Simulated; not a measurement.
# Ag4Sb4S7, PBE: a self-consistent calculation at fixed positions

Program: an electronic-structure code (development build), plane waves with its own PAW datasets. The cell is a crystal's, with a point defect. It was generated, and needn't be a real material. It carries a charge of +2 e.

## Input

Lengths are in Å, energies in eV and positions fractional. Keys for the starting density, mixing and convergence are left out.

```yaml
crystal:
  lattice:
    - [0.084634, 4.432611, -0.085673]
    - [6.215036, -2.093139, 0.054778]
    - [1.893614, 0.291423, -13.426331]
  atoms:
    - { symbol: Ag, position: [0.950975, 0.988949, 0.9975] }
    - { symbol: Ag, position: [0.901439, 0.996566, 0.505527] }
    - { symbol: Ag, position: [0.464598, 0.003438, 0.75963] }
    - { symbol: Ag, position: [0.475283, 0.014429, 0.244676] }
    - { symbol: Sb, position: [0.198644, 0.523512, 0.610875] }
    - { symbol: Sb, position: [0.667454, 0.477724, 0.378089] }
    - { symbol: Sb, position: [0.710877, 0.494897, 0.874291] }
    - { symbol: Sb, position: [0.265743, 0.499917, 0.125787] }
    - { symbol: S, position: [0.211636, 0.70766, 0.450286] }
    - { symbol: S, position: [0.495535, 0.734817, 0.951179] }
    - { symbol: S, position: [0.760155, 0.288784, 0.055492] }
    - { symbol: S, position: [0.237977, 0.21589, 0.84232] }
    - { symbol: S, position: [0.024691, 0.777994, 0.16074] }
    - { symbol: S, position: [0.673491, 0.791065, 0.658037] }
    - { symbol: S, position: [0.929456, 0.227584, 0.332513] }
kpoints:
  mp_grid: { grid: [4, 3, 2], shift: [0.0, 0.5, 0.5] }
magnetization:
  spin_polarized: false
scf:
  occupations: { method: fermi_dirac }
  lower_state_search: "off"
hamiltonian:
  pseudopotentials: { kind: paw }
  xc: pbe
total_charge: 2
basis:
  ecutwfc: 420
```

## Result

- Free energy: -62630.9652 eV per cell, -4175.3977 eV per atom (its zero depends on the PAW datasets)
- Energy extrapolated to zero smearing: -62630.8785 eV per cell
- Valence electrons: 176
- k-points at the start of the run: 12
- Spin: not polarised

Electrons near each atom are the smooth valence density's integral over a sphere (radii in Å: Ag 1.40, Sb 1.40, S 1.32). The spheres may overlap, only waves up to 11 Å⁻¹ are summed, and the values aren't ionic charges.

| Atom | Electrons |
|---|---|
| Ag 1 | 18.08 |
| Ag 2 | 17.94 |
| Ag 3 | 18.02 |
| Ag 4 | 17.87 |
| Sb 5 | 12.92 |
| Sb 6 | 12.82 |
| Sb 7 | 12.97 |
| Sb 8 | 12.88 |
| S 9 | 5.26 |
| S 10 | 5.35 |
| S 11 | 5.21 |
| S 12 | 5.36 |
| S 13 | 5.22 |
| S 14 | 5.34 |
| S 15 | 5.26 |

Long-wave Fourier components of the smooth valence density, as the integral over the cell of the density times exp(-iG·r), in electrons:

| h k l | d, Å | Re | Im |
|---|---|---|---|
| 0 0 1 | 13.422 | 6.27 | -2.08 |
| 0 0 2 | 6.711 | 5.94 | 2.93 |
| 0 1 0 | 6.195 | 18.1 | 4.13 |
| 0 1 1 | 5.942 | -2.98 | -1.46 |
| 0 1 -1 | 5.353 | 6.77 | -6.71 |
| 0 1 2 | 4.898 | 5.73 | 7.10 |
| 0 0 3 | 4.474 | -5.30 | 1.27 |
| 0 1 -2 | 4.271 | -15.7 | 7.57 |
| 1 0 0 | 4.214 | -5.48 | 7.19 |
| 1 -1 0 | 4.126 | -1.57 | 9.65 |
| 1 0 1 | 4.119 | -3.40 | -4.88 |
| 1 -1 -1 | 3.955 | 6.91 | -12.3 |
| 1 -1 1 | 3.933 | 3.97 | -3.39 |
| 1 0 -1 | 3.928 | -3.52 | 1.51 |

This state isn't known to be the ground state.
